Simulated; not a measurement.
# CdCrF6, PBE: a self-consistent calculation at fixed positions

Program: an electronic-structure code (development build), plane waves with its own PAW datasets. The cell is a slab in vacuum. It was generated, and needn't be a real material.

## Input

Lengths are in Å, energies in eV and positions fractional. Keys for the starting density, mixing and convergence are left out.

```yaml
crystal:
  lattice:
    - [5.367308, 0.0, 0.0]
    - [-2.790367, -9.061334, 0.0]
    - [0.0, 0.0, 13.376533]
  atoms:
    - { symbol: Cd, position: [0.709432, 0.209524, 0.119031] }
    - { symbol: Cr, position: [0.06643, 0.908149, 0.019357], spin: 3.0 }
    - { symbol: F, position: [0.621514, 0.423185, 0.143978] }
    - { symbol: F, position: [0.819932, 0.749524, 0.02607] }
    - { symbol: F, position: [0.237485, 0.551286, 0.088266] }
    - { symbol: F, position: [0.797991, 0.966493, 0.088015] }
    - { symbol: F, position: [0.318755, 0.09359, 0.044005] }
    - { symbol: F, position: [0.182333, 0.866699, 0.146495] }
kpoints:
  mp_grid: { grid: [4, 2, 1], shift: [0.5, 0.0, 0.0] }
magnetization:
  spin_polarized: true
scf:
  occupations: { method: fermi_dirac }
hamiltonian:
  pseudopotentials: { kind: paw }
  xc: pbe
basis:
  ecutwfc: 420
```

## Result

- Free energy: -16476.5061 eV per cell, -2059.5633 eV per atom (its zero depends on the PAW datasets)
- Energy extrapolated to zero smearing: -16476.4308 eV per cell
- Valence electrons: 76
- k-points at the start of the run: 4
- Spin: collinear
- Total spin moment of the cell: about 2.0 μB

Electrons near each atom are the smooth valence density's integral over a sphere (radii in Å: Cd 1.40, Cr 1.40, F 0.96). The spheres may overlap, only waves up to 11 Å⁻¹ are summed, and the values aren't ionic charges. The spin moments are the program's own, from other spheres that don't overlap.

| Atom | Electrons | Spin moment, μB |
|---|---|---|
| Cd 1 | 18.30 | 0.00 |
| Cr 2 | 14.25 | 1.92 |
| F 3 | 6.52 | -0.05 |
| F 4 | 6.71 | 0.05 |
| F 5 | 6.38 | -0.66 |
| F 6 | 6.63 | -0.01 |
| F 7 | 6.69 | 0.02 |
| F 8 | 6.60 | -0.03 |

Long-wave Fourier components of the smooth valence density, as its integral over the cell times exp(-iG·r), in electrons:

| h k l | d, Å | Re | Im |
|---|---|---|---|
| 0 0 1 | 13.377 | 61.5 | -36.4 |
| 0 1 0 | 9.061 | 19.6 | -2.26 |
| 0 1 1 | 7.502 | 10.8 | -3.78 |
| 0 1 -1 | 7.502 | 25.7 | 5.99 |
| 0 0 2 | 6.688 | 28.0 | -52.0 |
| 0 1 2 | 5.381 | 5.00 | 0.50 |
| 0 1 -2 | 5.381 | 24.7 | 17.3 |
| 1 -1 0 | 5.163 | -3.38 | -19.5 |
| 1 0 0 | 5.130 | 6.59 | 9.83 |
| 1 -1 1 | 4.816 | -5.88 | -6.56 |
| 1 -1 -1 | 4.816 | 7.96 | -25.1 |
| 1 0 1 | 4.790 | 16.2 | 8.37 |
| 1 0 -1 | 4.790 | -0.33 | 4.13 |
| 0 2 0 | 4.531 | 0.42 | 6.67 |

This state isn't known to be the ground state.
